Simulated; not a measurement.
# Mo3H6, PBE: a self-consistent calculation at fixed positions

Program: an electronic-structure code (development build), plane waves with its own PAW datasets. The cell is a slab in vacuum. It was generated, and needn't be a real material.

## Input

Lengths are in Å, energies in eV and positions fractional. Keys for the starting density, mixing and convergence are left out.

```yaml
crystal:
  lattice:
    - [3.040648, 0.0, 0.0]
    - [-1.541237, -2.605155, 0.0]
    - [0.0, 0.0, 15.93455]
  atoms:
    - { symbol: Mo, position: [0.948775, 0.012527, 0.012673] }
    - { symbol: Mo, position: [0.661976, 0.421907, 0.177022] }
    - { symbol: Mo, position: [0.360924, 0.797442, 0.343861] }
    - { symbol: H, position: [0.599435, 0.356229, 0.054468] }
    - { symbol: H, position: [0.318521, 0.722096, 0.217493] }
    - { symbol: H, position: [0.018558, 0.100068, 0.364906] }
    - { symbol: H, position: [0.012506, 0.086027, 0.133826] }
    - { symbol: H, position: [0.655017, 0.418435, 0.292292] }
    - { symbol: H, position: [0.387863, 0.771421, 0.45546] }
kpoints:
  mp_grid: { grid: [7, 7, 1], shift: [0.5, 0.5, 0.0] }
magnetization:
  spin_polarized: false
scf:
  occupations: { method: fermi_dirac }
  lower_state_search: "off"
hamiltonian:
  pseudopotentials: { kind: paw }
  xc: pbe
basis:
  ecutwfc: 420
```

## Result

- Free energy: -14959.9202 eV per cell, -1662.2134 eV per atom (its zero depends on the PAW datasets)
- Energy extrapolated to zero smearing: -14959.8497 eV per cell
- Valence electrons: 48
- k-points at the start of the run: 25
- Spin: not polarised

Electrons near each atom are the smooth valence density's integral over a sphere (radii in Å: Mo 1.40, H 0.66). The spheres may overlap, only waves up to 11 Å⁻¹ are summed, and the values aren't ionic charges.

| Atom | Electrons |
|---|---|
| Mo 1 | 12.55 |
| Mo 2 | 12.99 |
| Mo 3 | 12.95 |
| H 4 | 0.78 |
| H 5 | 0.78 |
| H 6 | 0.81 |
| H 7 | 0.78 |
| H 8 | 0.78 |
| H 9 | 0.62 |

Long-wave Fourier components of the smooth valence density, as its integral over the cell times exp(-iG·r), in electrons:

| h k l | d, Å | Re | Im |
|---|---|---|---|
| 0 0 1 | 15.935 | 12.0 | -28.6 |
| 0 0 2 | 7.967 | -0.34 | -0.37 |
| 0 0 3 | 5.311 | 10.9 | -3.85 |
| 0 0 4 | 3.984 | -0.22 | -0.69 |
| 0 0 5 | 3.187 | 11.9 | 9.41 |
| 0 0 6 | 2.656 | 18.3 | -8.15 |
| 1 -1 0 | 2.635 | 0.50 | -1.42 |
| 1 0 0 | 2.617 | -1.90 | 2.38 |
| 0 1 0 | 2.605 | 2.60 | 2.43 |
| 1 -1 1 | 2.600 | 6.26 | 1.33 |
| 1 -1 -1 | 2.600 | 13.1 | -6.34 |
| 1 0 1 | 2.582 | 7.65 | 13.5 |
| 1 0 -1 | 2.582 | 5.92 | 1.66 |
| 0 1 1 | 2.571 | 4.55 | -3.05 |

This state isn't known to be the ground state.
